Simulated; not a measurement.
# Cd5Ru2, a composed functional: a self-consistent calculation at fixed positions

Program: an electronic-structure code (development build), plane waves with its own PAW datasets. The cell is a known structure type with other elements put in, then strained and with its atoms displaced. It was generated, and needn't be a real material.

## Input

Lengths are in Å, energies in eV and positions fractional. Keys for the starting density, mixing and convergence are left out.

```yaml
crystal:
  lattice:
    - [2.501671, 4.329151, -0.146291]
    - [-2.501605, 4.329113, -0.104018]
    - [-0.060972, -3.094456, 7.48625]
  atoms:
    - { symbol: Cd, position: [0.236235, 0.169595, 0.663667] }
    - { symbol: Cd, position: [0.778029, 0.759086, 0.353536] }
    - { symbol: Ru, position: [0.051641, 0.100382, 0.215514] }
    - { symbol: Ru, position: [0.920664, 0.904056, 0.785861] }
    - { symbol: Cd, position: [0.496619, 0.521008, 0.499905] }
    - { symbol: Cd, position: [0.323241, 0.397232, 0.083337] }
    - { symbol: Cd, position: [0.614112, 0.649847, 0.925175] }
kpoints:
  mp_grid: { grid: [4, 4, 3], shift: [0.5, 0.5, 0.5] }
magnetization:
  spin_polarized: false
scf:
  occupations: { method: fermi_dirac }
  lower_state_search: "off"
hamiltonian:
  pseudopotentials: { kind: paw }
  xc: { exchange: r2scan, correlation: pbe }
basis:
  ecutwfc: 500
```

## Result

- Free energy: -53114.8611 eV per cell, -7587.8373 eV per atom (its zero depends on the PAW datasets)
- Energy extrapolated to zero smearing: -53114.7560 eV per cell
- Valence electrons: 132
- k-points at the start of the run: 24
- Spin: not polarised

Electrons near each atom are the smooth valence density's integral over a sphere (radii in Å: Cd 1.40, Ru 1.40). The spheres may overlap, only waves up to 11 Å⁻¹ are summed, and the values aren't ionic charges.

| Atom | Electrons |
|---|---|
| Cd 1 | 18.65 |
| Cd 2 | 18.65 |
| Ru 3 | 14.71 |
| Ru 4 | 14.72 |
| Cd 5 | 18.61 |
| Cd 6 | 18.62 |
| Cd 7 | 18.61 |

Long-wave Fourier components of the smooth valence density, as its integral over the cell times exp(-iG·r), in electrons:

| h k l | d, Å | Re | Im |
|---|---|---|---|
| 0 0 1 | 7.393 | -0.30 | 0.22 |
| 1 1 -1 | 4.290 | -5.95 | 3.54 |
| 0 1 0 | 4.240 | -9.51 | 7.16 |
| 1 0 0 | 4.215 | -8.67 | -2.41 |
| 1 0 -1 | 4.093 | -3.21 | 0.25 |
| 0 1 -1 | 4.054 | -4.03 | -9.49 |
| 1 1 0 | 3.953 | -4.74 | -6.16 |
| 0 0 2 | 3.696 | -0.03 | 0.51 |
| 1 1 -2 | 3.508 | 6.07 | 1.39 |
| 0 1 1 | 3.390 | -2.96 | 6.21 |
| 1 0 1 | 3.343 | 5.85 | -6.60 |
| 1 0 -2 | 3.167 | 6.06 | 2.27 |
| 0 1 -2 | 3.121 | 3.13 | 8.48 |
| 1 1 1 | 3.012 | 4.83 | 3.60 |

This state isn't known to be the ground state.
